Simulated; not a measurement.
# Ce2H6, r2SCAN: a self-consistent calculation at fixed positions

Program: an electronic-structure code (development build), plane waves with its own PAW datasets. The cell is a known structure type with other elements put in, then strained and with its atoms displaced. It was generated, and needn't be a real material.

## Input

Lengths are in Å, energies in eV and positions fractional. Keys for the starting density, mixing and convergence are left out.

```yaml
crystal:
  lattice:
    - [4.184782, 0.084995, -0.063299]
    - [0.084995, 4.195133, 0.023356]
    - [-0.063299, 0.023356, 4.237573]
  atoms:
    - { symbol: Ce, position: [0.012044, 0.043358, 0.040741] }
    - { symbol: Ce, position: [0.478705, 0.531557, 0.47513] }
    - { symbol: H, position: [0.194079, 0.027473, 0.440996] }
    - { symbol: H, position: [0.505823, 0.70749, 0.990832] }
    - { symbol: H, position: [0.729174, 0.020486, 0.512236] }
    - { symbol: H, position: [0.490477, 0.194206, 0.002985] }
    - { symbol: H, position: [0.016389, 0.557621, 0.778149] }
    - { symbol: H, position: [0.071762, 0.502704, 0.196772] }
kpoints:
  mp_grid: { grid: [4, 4, 4], shift: [0.0, 0.5, 0.5] }
magnetization:
  spin_polarized: false
scf:
  occupations: { method: fermi_dirac }
  lower_state_search: standard
hamiltonian:
  pseudopotentials: { kind: paw }
  xc: r2scan
basis:
  ecutwfc: 500
```

## Result

- Free energy: -13277.9787 eV per cell, -1659.7473 eV per atom (its zero depends on the PAW datasets)
- Energy extrapolated to zero smearing: -13277.8017 eV per cell
- Valence electrons: 30
- k-points at the start of the run: 32
- Spin: not polarised

Electrons near each atom are the smooth valence density's integral over a sphere (radii in Å: Ce 1.40, H 0.66). The spheres may overlap, only waves up to 11 Å⁻¹ are summed, and the values aren't ionic charges.

| Atom | Electrons |
|---|---|
| Ce 1 | 9.50 |
| Ce 2 | 9.38 |
| H 3 | 0.76 |
| H 4 | 0.68 |
| H 5 | 0.68 |
| H 6 | 0.70 |
| H 7 | 0.67 |
| H 8 | 0.74 |

Long-wave Fourier components of the smooth valence density, as the integral over the cell of the density times exp(-iG·r), in electrons:

| h k l | d, Å | Re | Im |
|---|---|---|---|
| 0 0 1 | 4.236 | 0.36 | -3.15 |
| 0 1 0 | 4.192 | 0.00 | -0.43 |
| 1 0 0 | 4.181 | 0.15 | -1.97 |
| 1 1 0 | 3.023 | 7.55 | -1.18 |
| 1 0 -1 | 3.022 | 8.40 | 0.53 |
| 0 1 1 | 2.998 | 6.33 | -2.42 |
| 0 1 -1 | 2.962 | 7.23 | -1.10 |
| 1 0 1 | 2.931 | 6.37 | -0.40 |
| 1 -1 0 | 2.902 | 7.05 | 2.45 |
| 1 1 -1 | 2.476 | -0.19 | 0.49 |
| 1 1 1 | 2.445 | -1.23 | -1.91 |
| 1 -1 -1 | 2.427 | -0.77 | 0.90 |
| 1 -1 1 | 2.362 | 0.04 | -1.61 |
| 0 0 2 | 2.118 | 4.54 | -0.14 |

This state isn't known to be the ground state. Spin polarisation was switched off, and a magnetic state may lie much lower.
